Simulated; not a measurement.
# Ge4Pt4, r2SCAN: a self-consistent calculation at fixed positions

Program: an electronic-structure code (development build), plane waves with its own PAW datasets. The cell is a known structure type with other elements put in, at an estimated volume. It was generated, and needn't be a real material.

## Input

Lengths are in Å, energies in eV and positions fractional. Keys for the starting density, mixing and convergence are left out.

```yaml
crystal:
  lattice:
    - [5.862868, 0.0, 0.0]
    - [0.0, 3.529686, 0.0]
    - [0.0, 0.0, 6.346539]
  atoms:
    - { symbol: Ge, position: [0.19, 0.25, 0.575] }
    - { symbol: Ge, position: [0.31, 0.75, 0.075] }
    - { symbol: Ge, position: [0.69, 0.25, 0.925] }
    - { symbol: Ge, position: [0.81, 0.75, 0.425] }
    - { symbol: Pt, position: [0.005, 0.25, 0.188] }
    - { symbol: Pt, position: [0.495, 0.75, 0.688] }
    - { symbol: Pt, position: [0.505, 0.25, 0.312] }
    - { symbol: Pt, position: [0.995, 0.75, 0.812] }
kpoints:
  mp_grid: { grid: [3, 5, 3], shift: [0.5, 0.5, 0.0] }
magnetization:
  spin_polarized: false
scf:
  occupations: { method: gaussian, width: 0.0701 }
  lower_state_search: "off"
hamiltonian:
  pseudopotentials: { kind: paw }
  xc: r2scan
basis:
  ecutwfc: 500
```

## Result

- Free energy: -67362.3108 eV per cell, -8420.2889 eV per atom (its zero depends on the PAW datasets)
- Energy extrapolated to zero smearing: -67362.3056 eV per cell
- Valence electrons: 128
- k-points at the start of the run: 12
- Spin: not polarised

Electrons near each atom are the smooth valence density's integral over a sphere (radii in Å: Ge 1.40, Pt 1.40). The spheres may overlap, only waves up to 11 Å⁻¹ are summed, and the values aren't ionic charges.

| Atom | Electrons |
|---|---|
| Ge 1 | 13.12 |
| Ge 2 | 13.12 |
| Ge 3 | 13.12 |
| Ge 4 | 13.12 |
| Pt 5 | 17.18 |
| Pt 6 | 17.18 |
| Pt 7 | 17.18 |
| Pt 8 | 17.18 |

Long-wave Fourier components of the smooth valence density, as its integral over the cell times exp(-iG·r), in electrons:

| h k l | d, Å | Re | Im |
|---|---|---|---|
| 1 0 1 | 4.306 | 6.23 | 0.00 |
| 1 0 -1 | 4.306 | 6.23 | 0.00 |
| 0 0 2 | 3.173 | -9.28 | 0.00 |
| 0 1 1 | 3.085 | -23.5 | 0.00 |
| 0 1 -1 | 3.085 | 23.5 | 0.00 |
| 2 0 0 | 2.931 | 14.8 | 0.00 |
| 1 0 2 | 2.791 | -28.6 | 0.00 |
| 1 0 -2 | 2.791 | 28.6 | 0.00 |
| 1 1 1 | 2.730 | 29.7 | 0.00 |
| 1 1 -1 | 2.730 | 29.7 | 0.00 |
| 1 -1 1 | 2.730 | -29.7 | 0.00 |
| 1 -1 -1 | 2.730 | -29.7 | 0.00 |
| 2 0 1 | 2.661 | 8.96 | 0.00 |
| 2 0 -1 | 2.661 | -8.96 | 0.00 |

This state isn't known to be the ground state.
